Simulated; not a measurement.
# Zn2Al4O8, r2SCAN: a self-consistent calculation at fixed positions

Program: an electronic-structure code (development build), plane waves with its own PAW datasets. The cell matches entry 9007017 of the Crystallography Open Database, at 0.961 times its volume per atom.

## Input

Lengths are in Å, energies in eV and positions fractional. Keys for the starting density, mixing and convergence are left out.

```yaml
crystal:
  lattice:
    - [0.0, 3.99180767, 3.99180767]
    - [3.99180767, 0.0, 3.99180767]
    - [3.99180767, 3.99180767, 0.0]
  atoms:
    - { symbol: Zn, position: [0.125, 0.125, 0.125] }
    - { symbol: Zn, position: [0.875, 0.875, 0.875] }
    - { symbol: Al, position: [0.5, 0.5, 0.5] }
    - { symbol: Al, position: [0.0, 0.5, 0.5] }
    - { symbol: Al, position: [0.5, 0.5, 0.0] }
    - { symbol: Al, position: [0.5, 0.0, 0.5] }
    - { symbol: O, position: [0.2654, 0.2654, 0.2654] }
    - { symbol: O, position: [0.2962, 0.7346, 0.7346] }
    - { symbol: O, position: [0.2654, 0.2654, 0.7038] }
    - { symbol: O, position: [0.7346, 0.2962, 0.7346] }
    - { symbol: O, position: [0.7038, 0.2654, 0.2654] }
    - { symbol: O, position: [0.7346, 0.7346, 0.7346] }
    - { symbol: O, position: [0.2654, 0.7038, 0.2654] }
    - { symbol: O, position: [0.7346, 0.7346, 0.2962] }
kpoints:
  mp_grid: { grid: [4, 4, 4], shift: [0.0, 0.0, 0.0] }
magnetization:
  spin_polarized: false
scf:
  occupations: { method: fermi_dirac }
  lower_state_search: "off"
hamiltonian:
  pseudopotentials: { kind: paw }
  xc: r2scan
basis:
  ecutwfc: 500
```

## Result

- Free energy: -13381.2155 eV per cell, -955.8011 eV per atom (its zero depends on the PAW datasets)
- Energy extrapolated to zero smearing: -13381.2155 eV per cell
- Valence electrons: 84
- k-points at the start of the run: 8
- Spin: not polarised

Electrons near each atom are the smooth valence density's integral over a sphere (radii in Å: Zn 1.40, Al 1.40, O 0.95). The spheres may overlap, only waves up to 11 Å⁻¹ are summed, and the values aren't ionic charges.

| Atom | Electrons |
|---|---|
| Zn 1 | 11.97 |
| Zn 2 | 11.97 |
| Al 3 | 4.20 |
| Al 4 | 4.20 |
| Al 5 | 4.20 |
| Al 6 | 4.20 |
| O 7 | 5.94 |
| O 8 | 5.94 |
| O 9 | 5.94 |
| O 10 | 5.94 |
| O 11 | 5.94 |
| O 12 | 5.94 |
| O 13 | 5.94 |
| O 14 | 5.94 |

Long-wave Fourier components of the smooth valence density, as its integral over the cell times exp(-iG·r), in electrons:

| h k l | d, Å | Re | Im |
|---|---|---|---|
| 0 1 0 | 4.609 | 5.13 | 0.00 |
| 1 0 0 | 4.609 | 5.13 | 0.00 |
| 1 1 1 | 4.609 | -5.13 | 0.00 |
| 0 0 1 | 4.609 | 5.13 | 0.00 |
| 1 1 2 | 2.823 | -17.6 | 0.00 |
| 1 2 1 | 2.823 | -17.6 | 0.00 |
| 1 -1 0 | 2.823 | 17.6 | 0.00 |
| 2 1 1 | 2.823 | -17.6 | 0.00 |
| 0 1 -1 | 2.823 | 17.6 | 0.00 |
| 1 0 -1 | 2.823 | 17.6 | 0.00 |
| 0 2 1 | 2.407 | -9.12 | 0.00 |
| 1 2 2 | 2.407 | -9.12 | 0.00 |
| 2 0 1 | 2.407 | -9.12 | 0.00 |
| 2 1 2 | 2.407 | -9.12 | 0.00 |

This state isn't known to be the ground state.
